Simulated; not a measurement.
# Te10Hf2, r2SCAN: a self-consistent calculation at fixed positions

Program: an electronic-structure code (development build), plane waves with its own PAW datasets. The cell is a crystal's, with a point defect. It was generated, and needn't be a real material.

## Input

Lengths are in Å, energies in eV and positions fractional. Keys for the starting density, mixing and convergence are left out.

```yaml
crystal:
  lattice:
    - [3.841597, -0.15765, 0.158943]
    - [2.208228, -7.532417, 0.032315]
    - [-0.549099, -0.089353, -13.936064]
  atoms:
    - { symbol: Te, position: [0.659122, 0.691042, 0.744311] }
    - { symbol: Te, position: [0.324081, 0.330622, 0.246122] }
    - { symbol: Te, position: [0.207567, 0.561818, 0.559244] }
    - { symbol: Te, position: [0.849774, 0.429524, 0.063016] }
    - { symbol: Hf, position: [0.773197, 0.402488, 0.424913] }
    - { symbol: Te, position: [0.209047, 0.577303, 0.945139] }
    - { symbol: Te, position: [0.278176, 0.378787, 0.758191] }
    - { symbol: Hf, position: [0.703409, 0.609878, 0.259051] }
    - { symbol: Te, position: [0.919072, 0.154388, 0.852362] }
    - { symbol: Te, position: [0.055748, 0.841181, 0.352467] }
    - { symbol: Te, position: [0.109966, 0.860406, 0.161879] }
    - { symbol: Te, position: [0.925682, 0.142646, 0.653999] }
kpoints:
  mp_grid: { grid: [5, 3, 2], shift: [0.0, 0.5, 0.0] }
magnetization:
  spin_polarized: false
scf:
  occupations: { method: fermi_dirac, width: 0.0388 }
  lower_state_search: "off"
hamiltonian:
  pseudopotentials: { kind: paw }
  xc: r2scan
basis:
  ecutwfc: 500
```

## Result

- Free energy: -101412.9590 eV per cell, -8451.0799 eV per atom (its zero depends on the PAW datasets)
- Energy extrapolated to zero smearing: -101412.9524 eV per cell
- Valence electrons: 212
- k-points at the start of the run: 16
- Spin: not polarised

Electrons near each atom are the smooth valence density's integral over a sphere (radii in Å: Te 1.40, Hf 1.40). The spheres may overlap, only waves up to 11 Å⁻¹ are summed, and the values aren't ionic charges.

| Atom | Electrons |
|---|---|
| Te 1 | 14.06 |
| Te 2 | 14.26 |
| Te 3 | 14.15 |
| Te 4 | 14.16 |
| Hf 5 | 23.80 |
| Te 6 | 14.10 |
| Te 7 | 14.06 |
| Hf 8 | 24.14 |
| Te 9 | 14.13 |
| Te 10 | 14.15 |
| Te 11 | 14.18 |
| Te 12 | 14.07 |

Long-wave Fourier components of the smooth valence density, as the integral over the cell of the density times exp(-iG·r), in electrons:

| h k l | d, Å | Re | Im |
|---|---|---|---|
| 0 0 1 | 13.900 | -9.64 | -16.9 |
| 0 1 0 | 7.435 | -65.6 | -1.30 |
| 0 0 2 | 6.950 | -40.2 | 12.1 |
| 0 1 1 | 6.605 | 30.0 | 17.7 |
| 0 1 -1 | 6.508 | -17.0 | -10.9 |
| 0 1 2 | 5.122 | -5.27 | -18.8 |
| 0 1 -2 | 5.033 | -14.4 | -0.85 |
| 0 0 3 | 4.633 | 4.04 | 0.24 |
| 0 1 3 | 3.964 | -18.3 | 6.42 |
| 0 1 -3 | 3.901 | 10.5 | 6.16 |
| 1 1 0 | 3.777 | 23.9 | -16.3 |
| 0 2 0 | 3.717 | 5.11 | 3.62 |
| 1 1 -1 | 3.717 | 6.42 | 4.85 |
| 1 0 0 | 3.633 | 34.1 | 14.0 |

This state isn't known to be the ground state.
